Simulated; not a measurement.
# LaS, PBE: a self-consistent calculation at fixed positions

Program: an electronic-structure code (development build), plane waves with its own PAW datasets. The cell is a known structure type with other elements put in, at an estimated volume. It was generated, and needn't be a real material.

## Input

Lengths are in Å, energies in eV and positions fractional. Keys for the starting density, mixing and convergence are left out.

```yaml
crystal:
  lattice:
    - [0.0, 2.905397, 2.905397]
    - [2.905397, 0.0, 2.905397]
    - [2.905397, 2.905397, 0.0]
  atoms:
    - { symbol: La, position: [0.0, 0.0, 0.0] }
    - { symbol: S, position: [0.5, 0.5, 0.5] }
kpoints:
  mp_grid: { grid: [5, 5, 5], shift: [0.0, 0.0, 0.0] }
magnetization:
  spin_polarized: false
scf:
  occupations: { method: cold, width: 0.0776 }
  lower_state_search: "off"
hamiltonian:
  pseudopotentials: { kind: paw }
  xc: pbe
basis:
  ecutwfc: 420
```

## Result

- Free energy: -7156.4924 eV per cell, -3578.2462 eV per atom (its zero depends on the PAW datasets)
- Energy extrapolated to zero smearing: -7156.4910 eV per cell
- Valence electrons: 17
- k-points at the start of the run: 10
- Spin: not polarised

Electrons near each atom are the smooth valence density's integral over a sphere (radii in Å: La 1.40, S 1.32). The spheres may overlap, only waves up to 11 Å⁻¹ are summed, and the values aren't ionic charges.

| Atom | Electrons |
|---|---|
| La 1 | 8.27 |
| S 2 | 5.47 |

Long-wave Fourier components of the smooth valence density, as its integral over the cell times exp(-iG·r), in electrons:

| h k l | d, Å | Re | Im |
|---|---|---|---|
| 0 1 0 | 3.355 | 1.61 | 0.00 |
| 1 0 0 | 3.355 | 1.61 | 0.00 |
| 1 1 1 | 3.355 | 1.61 | 0.00 |
| 0 0 1 | 3.355 | 1.61 | 0.00 |
| 0 1 1 | 2.905 | 6.30 | 0.00 |
| 1 0 1 | 2.905 | 6.30 | 0.00 |
| 1 1 0 | 2.905 | 6.30 | 0.00 |
| 1 1 2 | 2.054 | 2.48 | 0.00 |
| 1 -1 0 | 2.054 | 2.48 | 0.00 |
| 0 1 -1 | 2.054 | 2.48 | 0.00 |
| 1 0 -1 | 2.054 | 2.48 | 0.00 |
| 1 2 1 | 2.054 | 2.48 | 0.00 |
| 2 1 1 | 2.054 | 2.48 | 0.00 |
| 0 2 1 | 1.752 | 0.44 | 0.00 |

This state isn't known to be the ground state.
